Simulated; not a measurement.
# IF4, a composed functional: a self-consistent calculation at fixed positions

Program: an electronic-structure code (development build), plane waves with its own PAW datasets. The system is an isolated atom, molecule or cluster in a periodic box.

## Input

Lengths are in Å, energies in eV and positions fractional. Keys for the starting density, mixing and convergence are left out.

```yaml
crystal:
  lattice:
    - [10.733246, 0.0, 0.0]
    - [0.0, 10.632634, 0.0]
    - [0.0, 0.0, 10.42029]
  atoms:
    - { symbol: I, position: [0.49353927, 0.472421836, 0.49359049] }
    - { symbol: F, position: [0.500969786, 0.634650175, 0.548306454] }
    - { symbol: F, position: [0.638074939, 0.429122767, 0.419073696] }
    - { symbol: F, position: [0.361925061, 0.453218271, 0.37279489] }
    - { symbol: F, position: [0.457262706, 0.365349825, 0.62720511] }
kpoints:
  mp_grid: { grid: [1, 1, 1], shift: [0.0, 0.0, 0.0] }
magnetization:
  spin_polarized: false
scf:
  occupations: { method: fermi_dirac }
  lower_state_search: "off"
hamiltonian:
  pseudopotentials: { kind: paw }
  xc: { exchange: r2scan, correlation: pbe }
basis:
  ecutwfc: 500
```

## Result

- Free energy: -10757.4623 eV per cell, -2151.4925 eV per atom (its zero depends on the PAW datasets)
- Energy extrapolated to zero smearing: -10757.3752 eV per cell
- Valence electrons: 45
- k-points at the start of the run: 1
- Spin: not polarised

Electrons near each atom are the smooth valence density's integral over a sphere (radii in Å: I 1.40, F 0.96). The spheres may overlap, only waves up to 11 Å⁻¹ are summed, and the values aren't ionic charges.

| Atom | Electrons |
|---|---|
| I 1 | 16.18 |
| F 2 | 6.81 |
| F 3 | 6.82 |
| F 4 | 6.77 |
| F 5 | 6.80 |

Long-wave Fourier components of the smooth valence density, as its integral over the cell times exp(-iG·r), in electrons:

| h k l | d, Å | Re | Im |
|---|---|---|---|
| 1 0 0 | 10.733 | -38.3 | -2.48 |
| 0 1 0 | 10.633 | -37.6 | -7.73 |
| 0 0 1 | 10.420 | -38.0 | -1.94 |
| 1 1 0 | 7.554 | 31.0 | 7.61 |
| 1 -1 0 | 7.554 | 32.5 | -3.48 |
| 1 0 1 | 7.476 | 32.8 | 0.01 |
| 1 0 -1 | 7.476 | 32.8 | 1.79 |
| 0 1 1 | 7.442 | 31.1 | 8.87 |
| 0 1 -1 | 7.442 | 32.7 | 1.46 |
| 1 1 1 | 6.116 | -26.8 | -6.22 |
| 1 1 -1 | 6.116 | -27.6 | -2.22 |
| 1 -1 1 | 6.116 | -26.9 | 2.69 |
| 1 -1 -1 | 6.116 | -28.2 | 2.82 |
| 2 0 0 | 5.367 | 23.5 | 4.38 |

This state isn't known to be the ground state.
